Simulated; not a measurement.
# Cl8Ba4, PBEsol: a self-consistent calculation at fixed positions

Program: an electronic-structure code (development build), plane waves with its own PAW datasets. The cell is a known structure type with other elements put in, then strained and with its atoms displaced. It was generated, and needn't be a real material.

## Input

Lengths are in Å, energies in eV and positions fractional. Keys for the starting density, mixing and convergence are left out.

```yaml
crystal:
  lattice:
    - [8.00082, -0.063177, -0.106656]
    - [-0.037558, 4.534185, 0.024298]
    - [-0.12785, 0.048994, 9.210375]
  atoms:
    - { symbol: Cl, position: [0.123907, 0.225648, 0.390165] }
    - { symbol: Cl, position: [0.338429, 0.681474, 0.920949] }
    - { symbol: Cl, position: [0.613827, 0.29612, 0.10404] }
    - { symbol: Cl, position: [0.835802, 0.821894, 0.540232] }
    - { symbol: Ba, position: [0.285113, 0.196875, 0.103267] }
    - { symbol: Ba, position: [0.300929, 0.681577, 0.629545] }
    - { symbol: Ba, position: [0.687121, 0.211766, 0.377506] }
    - { symbol: Ba, position: [0.778574, 0.671933, 0.890288] }
    - { symbol: Cl, position: [0.041692, 0.311866, 0.853972] }
    - { symbol: Cl, position: [0.492372, 0.765173, 0.316558] }
    - { symbol: Cl, position: [0.516876, 0.2821, 0.646502] }
    - { symbol: Cl, position: [0.983213, 0.748369, 0.175587] }
kpoints:
  mp_grid: { grid: [3, 4, 2], shift: [0.5, 0.0, 0.0] }
magnetization:
  spin_polarized: false
scf:
  occupations: { method: gaussian, width: 0.1476 }
  lower_state_search: "off"
hamiltonian:
  pseudopotentials: { kind: paw }
  xc: pbesol
basis:
  ecutwfc: 420
```

## Result

- Free energy: -31962.8100 eV per cell, -2663.5675 eV per atom (its zero depends on the PAW datasets)
- Energy extrapolated to zero smearing: -31962.8100 eV per cell
- Valence electrons: 96
- k-points at the start of the run: 14
- Spin: not polarised

Electrons near each atom are the smooth valence density's integral over a sphere (radii in Å: Cl 1.28, Ba 1.40). The spheres may overlap, only waves up to 11 Å⁻¹ are summed, and the values aren't ionic charges.

| Atom | Electrons |
|---|---|
| Cl 1 | 6.19 |
| Cl 2 | 6.34 |
| Cl 3 | 6.38 |
| Cl 4 | 6.27 |
| Ba 5 | 7.45 |
| Ba 6 | 7.45 |
| Ba 7 | 7.58 |
| Ba 8 | 7.36 |
| Cl 9 | 6.26 |
| Cl 10 | 6.31 |
| Cl 11 | 6.33 |
| Cl 12 | 6.18 |

Long-wave Fourier components of the smooth valence density, as the integral over the cell of the density times exp(-iG·r), in electrons:

| h k l | d, Å | Re | Im |
|---|---|---|---|
| 0 0 1 | 9.207 | 1.16 | -4.52 |
| 1 0 0 | 7.998 | -6.47 | -1.03 |
| 1 0 -1 | 6.121 | 0.17 | -5.68 |
| 1 0 1 | 5.959 | 5.59 | -3.01 |
| 0 0 2 | 4.604 | 3.18 | 1.73 |
| 0 1 0 | 4.534 | -5.10 | -1.04 |
| 0 1 1 | 4.084 | -12.4 | -7.83 |
| 0 1 -1 | 4.051 | -0.24 | 7.91 |
| 1 0 -2 | 4.037 | 6.32 | -5.17 |
| 2 0 0 | 3.999 | -2.61 | 0.48 |
| 1 -1 0 | 3.971 | 3.24 | -1.18 |
| 1 0 2 | 3.944 | -4.39 | 8.35 |
| 1 1 0 | 3.917 | 0.32 | 4.26 |
| 2 0 -1 | 3.705 | 8.18 | 6.52 |

This state isn't known to be the ground state.
